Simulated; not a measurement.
# YB6, PBE: a self-consistent calculation at fixed positions

Program: an electronic-structure code (development build), plane waves with its own PAW datasets. The cell is strained, with displaced atoms. It was generated, and needn't be a real material.

## Input

Lengths are in Å, energies in eV and positions fractional. Keys for the starting density, mixing and convergence are left out.

```yaml
crystal:
  lattice:
    - [4.130802, 0.019061, 0.010196]
    - [0.019061, 4.157596, -0.002139]
    - [0.010196, -0.002139, 4.143294]
  atoms:
    - { symbol: "Y", position: [0.016746, 0.994398, 0.997341] }
    - { symbol: B, position: [0.502873, 0.497818, 0.202474] }
    - { symbol: B, position: [0.486604, 0.506735, 0.791354] }
    - { symbol: B, position: [0.221239, 0.496621, 0.502453] }
    - { symbol: B, position: [0.805703, 0.49493, 0.507415] }
    - { symbol: B, position: [0.491316, 0.223176, 0.48371] }
    - { symbol: B, position: [0.487201, 0.803656, 0.5035] }
kpoints:
  mp_grid: { grid: [4, 4, 4], shift: [0.0, 0.0, 0.5] }
magnetization:
  spin_polarized: false
scf:
  occupations: { method: fermi_dirac }
  lower_state_search: "off"
hamiltonian:
  pseudopotentials: { kind: paw }
  xc: pbe
basis:
  ecutwfc: 420
```

## Result

- Free energy: -4786.3742 eV per cell, -683.7677 eV per atom (its zero depends on the PAW datasets)
- Energy extrapolated to zero smearing: -4786.3672 eV per cell
- Valence electrons: 29
- k-points at the start of the run: 32
- Spin: not polarised

Electrons near each atom are the smooth valence density's integral over a sphere (radii in Å: Y 1.40, B 1.15). The spheres may overlap, only waves up to 11 Å⁻¹ are summed, and the values aren't ionic charges.

| Atom | Electrons |
|---|---|
| Y 1 | 8.70 |
| B 2 | 3.65 |
| B 3 | 3.69 |
| B 4 | 3.91 |
| B 5 | 3.46 |
| B 6 | 3.81 |
| B 7 | 3.51 |

Long-wave Fourier components of the smooth valence density, as its integral over the cell times exp(-iG·r), in electrons:

| h k l | d, Å | Re | Im |
|---|---|---|---|
| 0 1 0 | 4.157 | -0.16 | 0.10 |
| 0 0 1 | 4.143 | -0.03 | 0.10 |
| 1 0 0 | 4.131 | -0.13 | -1.27 |
| 1 1 0 | 2.944 | 6.43 | -0.19 |
| 0 1 -1 | 2.936 | 6.60 | 0.39 |
| 0 1 1 | 2.933 | 6.10 | 0.31 |
| 1 0 1 | 2.933 | 6.37 | -0.05 |
| 1 0 -1 | 2.918 | 6.11 | -0.48 |
| 1 -1 0 | 2.917 | 6.22 | -0.60 |
| 1 1 1 | 2.403 | 5.48 | -0.29 |
| 1 1 -1 | 2.397 | 5.21 | -0.45 |
| 1 -1 1 | 2.390 | 5.07 | -0.46 |
| 1 -1 -1 | 2.380 | 5.52 | -0.57 |
| 0 2 0 | 2.079 | 4.51 | 0.47 |

This state isn't known to be the ground state.
